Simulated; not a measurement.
# BrPt3, r2SCAN: a self-consistent calculation at fixed positions

Program: an electronic-structure code (development build), plane waves with its own PAW datasets. The cell is a known structure type with other elements put in, at an estimated volume. It was generated, and needn't be a real material.

## Input

Lengths are in Å, energies in eV and positions fractional. Keys for the starting density, mixing and convergence are left out.

```yaml
crystal:
  lattice:
    - [4.273946, 0.0, 0.0]
    - [0.0, 4.273946, 0.0]
    - [0.0, 0.0, 4.273946]
  atoms:
    - { symbol: Br, position: [0.0, 0.0, 0.0] }
    - { symbol: Pt, position: [0.0, 0.5, 0.5] }
    - { symbol: Pt, position: [0.5, 0.0, 0.5] }
    - { symbol: Pt, position: [0.5, 0.5, 0.0] }
kpoints:
  mp_grid: { grid: [4, 4, 4], shift: [0.5, 0.5, 0.5] }
magnetization:
  spin_polarized: false
scf:
  occupations: { method: cold, width: 0.022 }
  lower_state_search: "off"
hamiltonian:
  pseudopotentials: { kind: paw }
  xc: r2scan
basis:
  ecutwfc: 500
```

## Result

- Free energy: -40399.1433 eV per cell, -10099.7858 eV per atom (its zero depends on the PAW datasets)
- Energy extrapolated to zero smearing: -40399.1430 eV per cell
- Valence electrons: 61
- k-points at the start of the run: 4
- Spin: not polarised

Electrons near each atom are the smooth valence density's integral over a sphere (radii in Å: Br 1.40, Pt 1.40). The spheres may overlap, only waves up to 11 Å⁻¹ are summed, and the values aren't ionic charges.

| Atom | Electrons |
|---|---|
| Br 1 | 5.97 |
| Pt 2 | 16.68 |
| Pt 3 | 16.68 |
| Pt 4 | 16.68 |

Long-wave Fourier components of the smooth valence density, as its integral over the cell times exp(-iG·r), in electrons:

| h k l | d, Å | Re | Im |
|---|---|---|---|
| 0 0 1 | 4.274 | -9.46 | 0.00 |
| 0 1 0 | 4.274 | -9.46 | 0.00 |
| 1 0 0 | 4.274 | -9.46 | 0.00 |
| 0 1 1 | 3.022 | -8.11 | 0.00 |
| 0 1 -1 | 3.022 | -8.11 | 0.00 |
| 1 0 1 | 3.022 | -8.11 | 0.00 |
| 1 0 -1 | 3.022 | -8.11 | 0.00 |
| 1 1 0 | 3.022 | -8.11 | 0.00 |
| 1 -1 0 | 3.022 | -8.11 | 0.00 |
| 1 1 1 | 2.468 | 28.1 | 0.00 |
| 1 1 -1 | 2.468 | 28.1 | 0.00 |
| 1 -1 1 | 2.468 | 28.1 | 0.00 |
| 1 -1 -1 | 2.468 | 28.1 | 0.00 |
| 0 0 2 | 2.137 | 22.6 | 0.00 |

This state isn't known to be the ground state.
